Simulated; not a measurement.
# FSi2Ru2, PBE with spin-orbit coupling: a self-consistent calculation at fixed positions

Program: an electronic-structure code (development build), plane waves with its own PAW datasets. The cell is a known structure type with other elements put in, at an estimated volume. It was generated, and needn't be a real material.

## Input

Lengths are in Å, energies in eV and positions fractional. Keys for the starting density, mixing and convergence are left out.

```yaml
crystal:
  lattice:
    - [0.0, 3.93370399, 0.0]
    - [3.93370399, 0.0, 0.0]
    - [1.96685199, 1.96685199, -4.47847883]
  atoms:
    - { symbol: F, position: [0.0, 0.0, 0.0] }
    - { symbol: Si, position: [0.378, 0.378, 0.244] }
    - { symbol: Si, position: [0.622, 0.622, 0.756] }
    - { symbol: Ru, position: [0.75, 0.25, 0.5], spin: 2, spin_axis: [0.37308, 0.37308, -0.84949] }
    - { symbol: Ru, position: [0.25, 0.75, 0.5], spin: 2, spin_axis: [0.37308, 0.37308, -0.84949] }
kpoints:
  mp_grid: { grid: [5, 5, 4], shift: [0.0, 0.0, 0.5] }
magnetization:
  noncollinear: true
  spin_orbit: true
scf:
  occupations: { method: fermi_dirac }
hamiltonian:
  pseudopotentials: { kind: paw_fr }
  xc: pbe
basis:
  ecutwfc: 420
```

## Result

- Free energy: -13837.8299 eV per cell, -2767.5660 eV per atom (its zero depends on the PAW datasets)
- Energy extrapolated to zero smearing: -13837.7455 eV per cell
- Valence electrons: 47
- k-points at the start of the run: 30
- Spin: spinor wavefunctions, with every site's spin moment under 0.01 μB

Electrons near each atom are the smooth valence density's integral over a sphere (radii in Å: F 0.96, Si 1.40, Ru 1.40). The spheres may overlap, only waves up to 11 Å⁻¹ are summed, and the values aren't ionic charges.

| Atom | Electrons |
|---|---|
| F 1 | 6.56 |
| Si 2 | 4.38 |
| Si 3 | 4.38 |
| Ru 4 | 15.63 |
| Ru 5 | 15.63 |

Long-wave Fourier components of the smooth valence density, as its integral over the cell times exp(-iG·r), in electrons:

| h k l | d, Å | Re | Im |
|---|---|---|---|
| 0 0 1 | 4.479 | -18.7 | 0.00 |
| 0 1 0 | 3.602 | 3.57 | 0.00 |
| 1 0 0 | 3.602 | 3.57 | 0.00 |
| 0 1 1 | 3.602 | 3.57 | 0.00 |
| 1 0 1 | 3.602 | 3.57 | 0.00 |
| 1 1 1 | 2.781 | -11.0 | 0.00 |
| 1 -1 0 | 2.781 | -11.0 | 0.00 |
| 0 1 -1 | 2.378 | 5.43 | 0.00 |
| 1 0 -1 | 2.378 | 5.43 | 0.00 |
| 0 1 2 | 2.378 | 5.43 | 0.00 |
| 1 0 2 | 2.378 | 5.43 | 0.00 |
| 1 1 0 | 2.363 | 19.5 | 0.00 |
| 1 -1 1 | 2.363 | 19.5 | 0.00 |
| 1 -1 -1 | 2.363 | 19.5 | 0.00 |

This state isn't known to be the ground state.
